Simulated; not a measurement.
# Au2La2Mg4, LDA: a self-consistent calculation at fixed positions

Program: an electronic-structure code (development build), plane waves with its own PAW datasets. The cell is strained, with displaced atoms. It was generated, and needn't be a real material.

## Input

Lengths are in Å, energies in eV and positions fractional. Keys for the starting density, mixing and convergence are left out.

```yaml
crystal:
  lattice:
    - [4.343987, -0.071379, 0.087458]
    - [2.255821, -5.487876, 0.10748]
    - [-0.156671, 0.097243, -8.036865]
  atoms:
    - { symbol: Au, position: [0.774384, 0.475186, 0.747344] }
    - { symbol: Au, position: [0.226409, 0.52686, 0.240896] }
    - { symbol: La, position: [0.038537, 0.875563, 0.764496] }
    - { symbol: La, position: [0.932355, 0.134351, 0.271166] }
    - { symbol: Mg, position: [0.358745, 0.283183, 0.945875] }
    - { symbol: Mg, position: [0.653859, 0.747547, 0.416364] }
    - { symbol: Mg, position: [0.64483, 0.722737, 0.044638] }
    - { symbol: Mg, position: [0.353249, 0.262739, 0.561987] }
kpoints:
  mp_grid: { grid: [5, 4, 3], shift: [0.5, 0.5, 0.5] }
magnetization:
  spin_polarized: false
scf:
  occupations: { method: fermi_dirac }
  lower_state_search: "off"
hamiltonian:
  pseudopotentials: { kind: paw }
  xc: lda
basis:
  ecutwfc: 420
```

## Result

- Free energy: -45492.1723 eV per cell, -5686.5215 eV per atom (its zero depends on the PAW datasets)
- Energy extrapolated to zero smearing: -45492.0701 eV per cell
- Valence electrons: 100
- k-points at the start of the run: 30
- Spin: not polarised

Electrons near each atom are the smooth valence density's integral over a sphere (radii in Å: Au 1.40, La 1.40, Mg 1.40). The spheres may overlap, only waves up to 11 Å⁻¹ are summed, and the values aren't ionic charges.

| Atom | Electrons |
|---|---|
| Au 1 | 17.93 |
| Au 2 | 17.94 |
| La 3 | 8.23 |
| La 4 | 8.24 |
| Mg 5 | 9.03 |
| Mg 6 | 9.01 |
| Mg 7 | 9.05 |
| Mg 8 | 9.01 |

Long-wave Fourier components of the smooth valence density, as its integral over the cell times exp(-iG·r), in electrons:

| h k l | d, Å | Re | Im |
|---|---|---|---|
| 0 0 1 | 8.030 | 1.39 | -0.54 |
| 0 1 0 | 5.449 | -25.6 | -0.05 |
| 0 1 -1 | 4.558 | -10.5 | 2.11 |
| 0 1 1 | 4.462 | 4.50 | 1.87 |
| 1 1 0 | 4.076 | -12.0 | 1.66 |
| 0 0 2 | 4.015 | -17.7 | 2.65 |
| 1 0 0 | 3.990 | -3.91 | 1.35 |
| 1 1 -1 | 3.703 | -13.7 | 0.58 |
| 1 0 -1 | 3.613 | 13.0 | -1.50 |
| 1 1 1 | 3.570 | 15.3 | 1.09 |
| 1 0 1 | 3.534 | -15.1 | -0.45 |
| 0 1 -2 | 3.268 | 18.6 | -4.28 |
| 0 1 2 | 3.198 | 13.1 | 2.12 |
| 1 1 -2 | 2.927 | -22.4 | 0.92 |

This state isn't known to be the ground state.
